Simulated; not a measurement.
# F6KVCs2, a composed functional: a self-consistent calculation at fixed positions

Program: an electronic-structure code (development build), plane waves with its own PAW datasets. The cell is strained, with displaced atoms. It was generated, and needn't be a real material.

## Input

Lengths are in Å, energies in eV and positions fractional. Keys for the starting density, mixing and convergence are left out.

```yaml
crystal:
  lattice:
    - [-0.064088, 4.4958, 4.559341]
    - [4.559054, -0.048032, 4.543285]
    - [4.543837, 4.464527, -0.032815]
  atoms:
    - { symbol: F, position: [0.772389, 0.223201, 0.24314] }
    - { symbol: F, position: [0.2078, 0.794776, 0.219089] }
    - { symbol: F, position: [0.220974, 0.791306, 0.788914] }
    - { symbol: F, position: [0.78558, 0.213154, 0.784375] }
    - { symbol: F, position: [0.202482, 0.224913, 0.772604] }
    - { symbol: F, position: [0.775402, 0.778999, 0.205736] }
    - { symbol: K, position: [0.483394, 0.494323, 0.503521] }
    - { symbol: V, position: [0.011778, 0.996283, 0.985426] }
    - { symbol: Cs, position: [0.235562, 0.255292, 0.27315] }
    - { symbol: Cs, position: [0.743328, 0.749824, 0.749582] }
kpoints:
  mp_grid: { grid: [4, 4, 4], shift: [0.0, 0.0, 0.0] }
magnetization:
  spin_polarized: false
scf:
  occupations: { method: fermi_dirac }
  lower_state_search: "off"
hamiltonian:
  pseudopotentials: { kind: paw }
  xc:
    exchange: { pbe: { weight: 1.0, kappa: 0.478, mu: 0.2776 } }
    correlation: pbe
basis:
  ecutwfc: 420
```

## Result

- Free energy: -20754.1022 eV per cell, -2075.4102 eV per atom (its zero depends on the PAW datasets)
- Energy extrapolated to zero smearing: -20753.9136 eV per cell
- Valence electrons: 82
- k-points at the start of the run: 36
- Spin: not polarised

Electrons near each atom are the smooth valence density's integral over a sphere (radii in Å: F 0.96, K 1.40, V 1.40, Cs 1.40). The spheres may overlap, only waves up to 11 Å⁻¹ are summed, and the values aren't ionic charges.

| Atom | Electrons |
|---|---|
| F 1 | 6.67 |
| F 2 | 6.70 |
| F 3 | 6.72 |
| F 4 | 6.70 |
| F 5 | 6.71 |
| F 6 | 6.67 |
| K 7 | 7.90 |
| V 8 | 12.87 |
| Cs 9 | 6.68 |
| Cs 10 | 6.68 |

Long-wave Fourier components of the smooth valence density, as its integral over the cell times exp(-iG·r), in electrons:

| h k l | d, Å | Re | Im |
|---|---|---|---|
| 1 0 0 | 5.298 | 12.2 | -1.08 |
| 0 1 0 | 5.274 | 11.8 | -0.28 |
| 0 0 1 | 5.250 | 9.97 | 1.05 |
| 1 1 1 | 5.200 | 11.9 | -0.50 |
| 0 1 1 | 4.583 | 19.9 | 4.21 |
| 1 1 0 | 4.567 | 19.9 | -1.16 |
| 1 0 1 | 4.504 | 20.1 | 1.40 |
| 1 0 -1 | 3.253 | 10.9 | -0.77 |
| 1 -1 0 | 3.241 | 11.6 | -0.13 |
| 1 2 1 | 3.218 | 11.1 | 1.24 |
| 0 1 -1 | 3.213 | 11.3 | 1.73 |
| 2 1 1 | 3.201 | 11.3 | -2.07 |
| 1 1 2 | 3.184 | 10.6 | 5.90 |
| 1 -1 -1 | 2.779 | 3.09 | -2.70 |

This state isn't known to be the ground state.
